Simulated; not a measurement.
# YSbNi, a composed functional: a self-consistent calculation at fixed positions

Program: an electronic-structure code (development build), plane waves with its own PAW datasets. The cell is strained, with displaced atoms. It was generated, and needn't be a real material.

## Input

Lengths are in Å, energies in eV and positions fractional. Keys for the starting density, mixing and convergence are left out.

```yaml
crystal:
  lattice:
    - [-0.009395, 3.183586, 3.237629]
    - [3.136777, 0.075875, 3.152359]
    - [3.115494, 3.077034, 0.097158]
  atoms:
    - { symbol: "Y", position: [0.488461, 0.51214, 0.50192] }
    - { symbol: Sb, position: [0.997202, 0.9816, 0.018666] }
    - { symbol: Ni, position: [0.246368, 0.243708, 0.2431] }
kpoints:
  mp_grid: { grid: [3, 3, 3], shift: [0, 0, 0] }
magnetization:
  spin_polarized: false
scf:
  occupations: { method: fermi_dirac, width: 0.0358 }
hamiltonian:
  pseudopotentials: { kind: paw }
  xc:
    exchange: pbe
    correlation: pbe
    exx: { coeff: 0.137, omega: 0.109 }
basis:
  ecutwfc: 420
```

## Result

The hybrid ran on the mesh above. Its free energy and density were then corrected to a 5×5×5 mesh, by adding the change that a PBE run showed between the two meshes.

- Free energy: -16178.2172 eV per cell, -5392.7391 eV per atom (its zero depends on the PAW datasets)
- Valence electrons: 44
- k-points at the start of the run: 14
- Spin: not polarised

Electrons near each atom are the smooth valence density's integral over a sphere (radii in Å: Y 1.40, Sb 1.40, Ni 1.38). The spheres may overlap, only waves up to 11 Å⁻¹ are summed, and the values aren't ionic charges.

| Atom | Electrons |
|---|---|
| Y 1 | 9.06 |
| Sb 2 | 13.32 |
| Ni 3 | 17.92 |

Long-wave Fourier components of the smooth valence density, as the integral over the cell of the density times exp(-iG·r), in electrons:

| h k l | d, Å | Re | Im |
|---|---|---|---|
| 1 0 0 | 3.683 | 4.23 | -15.2 |
| 1 1 1 | 3.668 | 2.29 | 15.1 |
| 0 1 0 | 3.551 | 4.39 | -13.1 |
| 0 0 1 | 3.518 | 4.41 | -15.8 |
| 1 1 0 | 3.142 | 0.73 | 0.34 |
| 0 1 1 | 3.131 | 0.78 | -1.67 |
| 1 0 1 | 3.088 | 0.63 | -1.50 |
| 2 1 1 | 2.270 | 21.8 | 1.91 |
| 1 2 1 | 2.223 | 21.2 | 2.21 |
| 1 0 -1 | 2.213 | 21.2 | 0.92 |
| 1 -1 0 | 2.210 | 21.2 | -0.34 |
| 1 1 2 | 2.188 | 20.9 | 0.94 |
| 0 1 -1 | 2.141 | 20.4 | 1.20 |
| 2 2 1 | 1.923 | 4.55 | -9.07 |

This state isn't known to be the ground state. Spin polarisation was switched off, and a magnetic state may lie much lower.
